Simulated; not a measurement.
# K2ScF6Na, r2SCAN: a self-consistent calculation at fixed positions

Program: an electronic-structure code (development build), plane waves with its own PAW datasets. The cell matches entry 4344485 of the Crystallography Open Database, at 0.984 times its volume per atom.

## Input

Lengths are in Å, energies in eV and positions fractional. Keys for the starting density, mixing and convergence are left out.

```yaml
crystal:
  lattice:
    - [0.0, 4.212374, 4.212374]
    - [4.212374, 0.0, 4.212374]
    - [4.212374, 4.212374, 0.0]
  atoms:
    - { symbol: K, position: [0.25, 0.25, 0.25] }
    - { symbol: K, position: [0.75, 0.75, 0.75] }
    - { symbol: Sc, position: [0.0, 0.0, 0.0] }
    - { symbol: F, position: [0.7658, 0.2342, 0.2342] }
    - { symbol: F, position: [0.2342, 0.7658, 0.2342] }
    - { symbol: F, position: [0.2342, 0.7658, 0.7658] }
    - { symbol: F, position: [0.7658, 0.2342, 0.7658] }
    - { symbol: F, position: [0.2342, 0.2342, 0.7658] }
    - { symbol: F, position: [0.7658, 0.7658, 0.2342] }
    - { symbol: Na, position: [0.5, 0.5, 0.5] }
kpoints:
  mp_grid: { grid: [4, 4, 4], shift: [0.0, 0.0, 0.0] }
magnetization:
  spin_polarized: false
scf:
  occupations: { method: fermi_dirac }
  lower_state_search: "off"
hamiltonian:
  pseudopotentials: { kind: paw }
  xc: r2scan
basis:
  ecutwfc: 500
```

## Result

- Free energy: -11591.0268 eV per cell, -1159.1027 eV per atom (its zero depends on the PAW datasets)
- Energy extrapolated to zero smearing: -11591.0268 eV per cell
- Valence electrons: 80
- k-points at the start of the run: 8
- Spin: not polarised

Electrons near each atom are the smooth valence density's integral over a sphere (radii in Å: K 1.40, Sc 1.40, F 0.96, Na 1.40). The spheres may overlap, only waves up to 11 Å⁻¹ are summed, and the values aren't ionic charges.

| Atom | Electrons |
|---|---|
| K 1 | 7.79 |
| K 2 | 7.79 |
| Sc 3 | 10.50 |
| F 4 | 6.77 |
| F 5 | 6.77 |
| F 6 | 6.77 |
| F 7 | 6.77 |
| F 8 | 6.77 |
| F 9 | 6.77 |
| Na 10 | 8.51 |

Long-wave Fourier components of the smooth valence density, as its integral over the cell times exp(-iG·r), in electrons:

| h k l | d, Å | Re | Im |
|---|---|---|---|
| 0 0 1 | 4.864 | 4.47 | 0.00 |
| 0 1 0 | 4.864 | 4.47 | 0.00 |
| 1 0 0 | 4.864 | 4.47 | 0.00 |
| 1 1 1 | 4.864 | 4.47 | 0.00 |
| 0 1 1 | 4.212 | 15.4 | 0.00 |
| 1 0 1 | 4.212 | 15.4 | 0.00 |
| 1 1 0 | 4.212 | 15.4 | 0.00 |
| 0 1 -1 | 2.979 | 12.3 | 0.00 |
| 1 0 -1 | 2.979 | 12.3 | 0.00 |
| 1 1 2 | 2.979 | 12.3 | 0.00 |
| 1 2 1 | 2.979 | 12.3 | 0.00 |
| 1 -1 0 | 2.979 | 12.3 | 0.00 |
| 2 1 1 | 2.979 | 12.3 | 0.00 |
| 1 1 -1 | 2.540 | -1.75 | 0.00 |

This state isn't known to be the ground state.
